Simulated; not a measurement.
# OI2, PBE: a self-consistent calculation at fixed positions

Program: an electronic-structure code (development build), plane waves with its own PAW datasets. The cell is a known structure type with other elements put in, at an estimated volume. It was generated, and needn't be a real material.

## Input

Lengths are in Å, energies in eV and positions fractional. Keys for the starting density, mixing and convergence are left out.

```yaml
crystal:
  lattice:
    - [1.991507, 3.449389, 0.0]
    - [-1.991507, 3.449389, 0.0]
    - [0.0, 0.0, 6.437202]
  atoms:
    - { symbol: O, position: [0.0, 0.0, 0.0] }
    - { symbol: I, position: [0.3333, 0.3334, 0.2492] }
    - { symbol: I, position: [0.6667, 0.6666, 0.7508] }
kpoints:
  mp_grid: { grid: [5, 5, 3], shift: [0.0, 0.0, 0.5] }
magnetization:
  spin_polarized: false
scf:
  occupations: { method: fermi_dirac }
  lower_state_search: "off"
hamiltonian:
  pseudopotentials: { kind: paw }
  xc: pbe
basis:
  ecutwfc: 420
```

## Result

- Free energy: -15588.0431 eV per cell, -5196.0144 eV per atom (its zero depends on the PAW datasets)
- Energy extrapolated to zero smearing: -15587.9674 eV per cell
- Valence electrons: 40
- k-points at the start of the run: 24
- Spin: not polarised

Electrons near each atom are the smooth valence density's integral over a sphere (radii in Å: O 0.95, I 1.40). The spheres may overlap, only waves up to 11 Å⁻¹ are summed, and the values aren't ionic charges.

| Atom | Electrons |
|---|---|
| O 1 | 5.22 |
| I 2 | 14.81 |
| I 3 | 14.81 |

Long-wave Fourier components of the smooth valence density, as its integral over the cell times exp(-iG·r), in electrons:

| h k l | d, Å | Re | Im |
|---|---|---|---|
| 0 0 1 | 6.437 | 5.76 | 0.00 |
| 0 1 0 | 3.449 | -6.46 | 0.00 |
| 1 0 0 | 3.449 | -6.45 | 0.00 |
| 1 1 0 | 3.449 | -6.45 | 0.00 |
| 0 0 2 | 3.219 | -16.7 | 0.00 |
| 0 1 1 | 3.040 | -13.2 | 0.00 |
| 0 1 -1 | 3.040 | 21.9 | 0.00 |
| 1 0 1 | 3.040 | -13.2 | 0.00 |
| 1 0 -1 | 3.040 | 21.9 | 0.00 |
| 1 1 1 | 3.040 | 21.9 | 0.00 |
| 1 1 -1 | 3.040 | -13.2 | 0.00 |
| 0 1 2 | 2.353 | 11.3 | 0.00 |
| 0 1 -2 | 2.353 | 11.6 | 0.00 |
| 1 0 2 | 2.353 | 11.3 | 0.00 |

This state isn't known to be the ground state.
